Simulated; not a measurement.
# Hf2I6, a composed functional: a self-consistent calculation at fixed positions

Program: an electronic-structure code (development build), plane waves with its own PAW datasets. The cell is a known structure type with other elements put in, then strained and with its atoms displaced. It was generated, and needn't be a real material.

## Input

Lengths are in Å, energies in eV and positions fractional. Keys for the starting density, mixing and convergence are left out.

```yaml
crystal:
  lattice:
    - [3.621247, 6.185697, 0.048286]
    - [-3.58098, 6.162449, -0.003566]
    - [0.047489, 0.023647, 6.614328]
  atoms:
    - { symbol: Hf, position: [0.006355, 0.991537, 0.996233] }
    - { symbol: Hf, position: [0.012953, 0.992803, 0.502124] }
    - { symbol: I, position: [0.340612, 0.667111, 0.246275] }
    - { symbol: I, position: [0.328962, 0.992421, 0.746059] }
    - { symbol: I, position: [0.004613, 0.317368, 0.251909] }
    - { symbol: I, position: [0.677734, 0.334841, 0.763864] }
    - { symbol: I, position: [0.676862, 0.999426, 0.233788] }
    - { symbol: I, position: [0.000993, 0.677609, 0.735857] }
kpoints:
  mp_grid: { grid: [3, 3, 3], shift: [0.5, 0.5, 0.5] }
magnetization:
  spin_polarized: false
scf:
  occupations: { method: gaussian, width: 0.1139 }
  lower_state_search: "off"
hamiltonian:
  pseudopotentials: { kind: paw }
  xc: { exchange: b88, correlation: pbe }
basis:
  ecutwfc: 420
```

## Result

- Free energy: -76729.1906 eV per cell, -9591.1488 eV per atom (its zero depends on the PAW datasets)
- Energy extrapolated to zero smearing: -76729.1701 eV per cell
- Valence electrons: 154
- k-points at the start of the run: 14
- Spin: not polarised

Electrons near each atom are the smooth valence density's integral over a sphere (radii in Å: Hf 1.40, I 1.40). The spheres may overlap, only waves up to 11 Å⁻¹ are summed, and the values aren't ionic charges.

| Atom | Electrons |
|---|---|
| Hf 1 | 23.96 |
| Hf 2 | 23.95 |
| I 3 | 15.15 |
| I 4 | 15.18 |
| I 5 | 15.17 |
| I 6 | 15.14 |
| I 7 | 15.15 |
| I 8 | 15.18 |

Long-wave Fourier components of the smooth valence density, as its integral over the cell times exp(-iG·r), in electrons:

| h k l | d, Å | Re | Im |
|---|---|---|---|
| 0 0 1 | 6.614 | 1.30 | 0.82 |
| 1 0 0 | 6.238 | 47.8 | -2.23 |
| 0 1 0 | 6.204 | 48.4 | 2.91 |
| 1 1 0 | 6.174 | 49.9 | -2.48 |
| 1 0 1 | 4.575 | -2.22 | 4.83 |
| 0 1 -1 | 4.545 | 2.53 | -1.86 |
| 1 1 1 | 4.529 | 1.91 | 2.49 |
| 0 1 1 | 4.505 | -0.82 | -1.11 |
| 1 0 -1 | 4.502 | -2.55 | 1.53 |
| 1 1 -1 | 4.497 | 1.25 | 0.57 |
| 1 -1 0 | 3.601 | 5.85 | -2.83 |
| 2 1 0 | 3.583 | 3.33 | -1.12 |
| 1 2 0 | 3.564 | 2.26 | 1.75 |
| 0 0 2 | 3.307 | -28.6 | -2.69 |

This state isn't known to be the ground state.
